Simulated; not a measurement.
# TiBa2H2S4, r2SCAN: a self-consistent calculation at fixed positions

Program: an electronic-structure code (development build), plane waves with its own PAW datasets. The cell is a crystal's, with a point defect. It was generated, and needn't be a real material.

## Input

Lengths are in Å, energies in eV and positions fractional. Keys for the starting density, mixing and convergence are left out.

```yaml
crystal:
  lattice:
    - [-0.062283, 4.010127, 0.06144]
    - [6.633734, -2.107672, 0.068245]
    - [-2.779046, 1.920232, -8.133208]
  atoms:
    - { symbol: Ti, position: [0.954264, 0.977686, 0.022074], spin: 1.0 }
    - { symbol: Ba, position: [0.14956, 0.639255, 0.302722] }
    - { symbol: Ba, position: [0.76342, 0.313939, 0.689024] }
    - { symbol: H, position: [0.577803, 0.82316, 0.690413] }
    - { symbol: H, position: [0.403136, 0.1679, 0.282974] }
    - { symbol: S, position: [0.827192, 0.975109, 0.302068] }
    - { symbol: S, position: [0.370424, 0.710485, 0.937411] }
    - { symbol: S, position: [0.613319, 0.302007, 0.068225] }
    - { symbol: S, position: [0.532724, 0.509223, 0.489306] }
kpoints:
  mp_grid: { grid: [5, 3, 3], shift: [0.5, 0.5, 0.5] }
magnetization:
  spin_polarized: true
scf:
  occupations: { method: fermi_dirac }
hamiltonian:
  pseudopotentials: { kind: paw }
  xc: r2scan
basis:
  ecutwfc: 500
```

## Result

- Free energy: -18095.7981 eV per cell, -2010.6442 eV per atom (its zero depends on the PAW datasets)
- Energy extrapolated to zero smearing: -18095.7730 eV per cell
- Valence electrons: 58
- k-points at the start of the run: 23
- Spin: collinear
- Total spin moment of the cell: about 1.9 μB

Electrons near each atom are the smooth valence density's integral over a sphere (radii in Å: Ti 1.40, Ba 1.40, H 0.66, S 1.32). The spheres may overlap, only waves up to 11 Å⁻¹ are summed, and the values aren't ionic charges. The spin moments are the program's own, from other spheres that don't overlap.

| Atom | Electrons | Spin moment, μB |
|---|---|---|
| Ti 1 | 10.50 | 0.86 |
| Ba 2 | 7.45 | 0.00 |
| Ba 3 | 7.32 | 0.01 |
| H 4 | 0.48 | 0.35 |
| H 5 | 0.40 | 0.09 |
| S 6 | 5.33 | 0.01 |
| S 7 | 5.28 | 0.04 |
| S 8 | 5.23 | 0.01 |
| S 9 | 5.31 | 0.04 |

Long-wave Fourier components of the smooth valence density, as its integral over the cell times exp(-iG·r), in electrons:

| h k l | d, Å | Re | Im |
|---|---|---|---|
| 0 0 1 | 8.119 | 7.30 | -7.56 |
| 0 1 0 | 6.222 | 0.23 | 1.74 |
| 0 1 -1 | 5.999 | 6.20 | 5.39 |
| 0 1 1 | 4.295 | 16.4 | -2.06 |
| 0 1 -2 | 4.080 | 14.0 | 2.42 |
| 0 0 2 | 4.059 | 5.48 | -0.25 |
| 1 -1 1 | 3.818 | 4.62 | -2.59 |
| 1 0 0 | 3.784 | 2.77 | 7.14 |
| 1 -1 0 | 3.694 | 1.38 | 2.32 |
| 1 0 1 | 3.572 | 2.05 | -4.81 |
| 1 0 -1 | 3.303 | 8.06 | 4.08 |
| 0 2 -1 | 3.296 | 4.97 | 8.64 |
| 1 -1 2 | 3.257 | 7.33 | -1.38 |
| 0 2 0 | 3.111 | 3.92 | 2.08 |

This state isn't known to be the ground state.
